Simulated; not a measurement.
# Cr, a composed functional: a self-consistent calculation at fixed positions

Program: an electronic-structure code (development build), plane waves with its own PAW datasets. The system is an isolated atom, molecule or cluster in a periodic box.

## Input

Lengths are in Å, energies in eV and positions fractional. Keys for the starting density, mixing and convergence are left out.

```yaml
crystal:
  lattice:
    - [11.454524, 0.0, 0.0]
    - [0.0, 9.462782, 0.0]
    - [0.0, 0.0, 11.346841]
  atoms:
    - { symbol: Cr, position: [0.805705, 0.718059, 0.443878] }
kpoints:
  mp_grid: { grid: [1, 1, 1], shift: [0.0, 0.0, 0.0] }
magnetization:
  spin_polarized: false
scf:
  occupations: { method: fermi_dirac }
  lower_state_search: "off"
hamiltonian:
  pseudopotentials: { kind: paw }
  xc: { exchange: rpw86, correlation: lyp }
basis:
  ecutwfc: 420
```

## Result

- Free energy: -3394.6204 eV per cell, -3394.6204 eV per atom (its zero depends on the PAW datasets)
- Energy extrapolated to zero smearing: -3394.2238 eV per cell
- Valence electrons: 14
- k-points at the start of the run: 1
- Spin: not polarised

Electrons near each atom are the smooth valence density's integral over a sphere (radii in Å: Cr 1.40). The spheres may overlap, only waves up to 11 Å⁻¹ are summed, and the values aren't ionic charges.

| Atom | Electrons |
|---|---|
| Cr 1 | 12.56 |

Long-wave Fourier components of the smooth valence density, as its integral over the cell times exp(-iG·r), in electrons:

| h k l | d, Å | Re | Im |
|---|---|---|---|
| 1 0 0 | 11.454 | 4.62 | 12.6 |
| 0 0 1 | 11.347 | -12.6 | -4.65 |
| 0 1 0 | 9.463 | -2.64 | 13.0 |
| 1 0 1 | 8.061 | 0.03 | -13.0 |
| 1 0 -1 | 8.061 | -8.38 | -9.90 |
| 1 1 0 | 7.295 | -12.6 | 1.90 |
| 1 -1 0 | 7.295 | 10.9 | -6.68 |
| 0 1 1 | 7.267 | 6.71 | -10.9 |
| 0 1 -1 | 7.267 | -1.93 | -12.6 |
| 1 1 1 | 6.136 | 12.1 | 2.49 |
| 1 1 -1 | 6.136 | 10.8 | -5.94 |
| 1 -1 1 | 6.136 | -12.1 | 2.43 |
| 1 -1 -1 | 6.136 | -7.64 | 9.70 |
| 2 0 0 | 5.727 | -9.30 | 7.83 |

This state isn't known to be the ground state.
